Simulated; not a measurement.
# Sc2H6, a composed functional: a self-consistent calculation at fixed positions

Program: an electronic-structure code (development build), plane waves with its own PAW datasets. The cell is a known structure type with other elements put in, then strained and with its atoms displaced. It was generated, and needn't be a real material.

## Input

Lengths are in Å, energies in eV and positions fractional. Keys for the starting density, mixing and convergence are left out.

```yaml
crystal:
  lattice:
    - [2.377391, 4.071539, 0.043786]
    - [-2.344627, 4.052622, 0.048775]
    - [-0.003825, 0.04097, 3.616292]
  atoms:
    - { symbol: Sc, position: [0.342902, 0.293763, 0.138553] }
    - { symbol: Sc, position: [0.654033, 0.689586, 0.787732] }
    - { symbol: H, position: [0.901708, 0.83865, 0.217166] }
    - { symbol: H, position: [0.180834, 0.651471, 0.677633] }
    - { symbol: H, position: [0.345863, 0.832849, 0.230731] }
    - { symbol: H, position: [0.200226, 0.098995, 0.662078] }
    - { symbol: H, position: [0.821794, 0.324075, 0.22637] }
    - { symbol: H, position: [0.605824, 0.253407, 0.746294] }
kpoints:
  mp_grid: { grid: [5, 5, 5], shift: [0.5, 0.5, 0.0] }
magnetization:
  spin_polarized: false
scf:
  occupations: { method: methfessel_paxton, width: 0.0336 }
  lower_state_search: "off"
hamiltonian:
  pseudopotentials: { kind: paw }
  xc: { exchange: r2scan, correlation: pbe }
basis:
  ecutwfc: 500
```

## Result

- Free energy: -4379.1147 eV per cell, -547.3893 eV per atom (its zero depends on the PAW datasets)
- Energy extrapolated to zero smearing: -4379.1147 eV per cell
- Valence electrons: 28
- k-points at the start of the run: 63
- Spin: not polarised

Electrons near each atom are the smooth valence density's integral over a sphere (radii in Å: Sc 1.40, H 0.66). The spheres may overlap, only waves up to 11 Å⁻¹ are summed, and the values aren't ionic charges.

| Atom | Electrons |
|---|---|
| Sc 1 | 9.49 |
| Sc 2 | 9.43 |
| H 3 | 0.59 |
| H 4 | 0.62 |
| H 5 | 0.65 |
| H 6 | 0.63 |
| H 7 | 0.62 |
| H 8 | 0.69 |

Long-wave Fourier components of the smooth valence density, as its integral over the cell times exp(-iG·r), in electrons:

| h k l | d, Å | Re | Im |
|---|---|---|---|
| 1 0 0 | 4.097 | -8.20 | -0.58 |
| 0 1 0 | 4.068 | -4.25 | -0.24 |
| 1 1 0 | 4.061 | -7.83 | -0.59 |
| 0 0 1 | 3.616 | 6.07 | 1.37 |
| 1 1 1 | 2.732 | 3.75 | 1.46 |
| 1 0 1 | 2.724 | -9.96 | -2.56 |
| 0 1 1 | 2.720 | -9.75 | -3.33 |
| 1 0 -1 | 2.698 | 4.04 | 0.06 |
| 0 1 -1 | 2.685 | 6.61 | -1.06 |
| 1 1 -1 | 2.671 | -9.75 | 1.92 |
| 1 -1 0 | 2.361 | 8.52 | -1.36 |
| 2 1 0 | 2.357 | 8.98 | 1.31 |
| 1 2 0 | 2.341 | 8.26 | 0.31 |
| 2 0 0 | 2.048 | -4.06 | 0.17 |

This state isn't known to be the ground state.
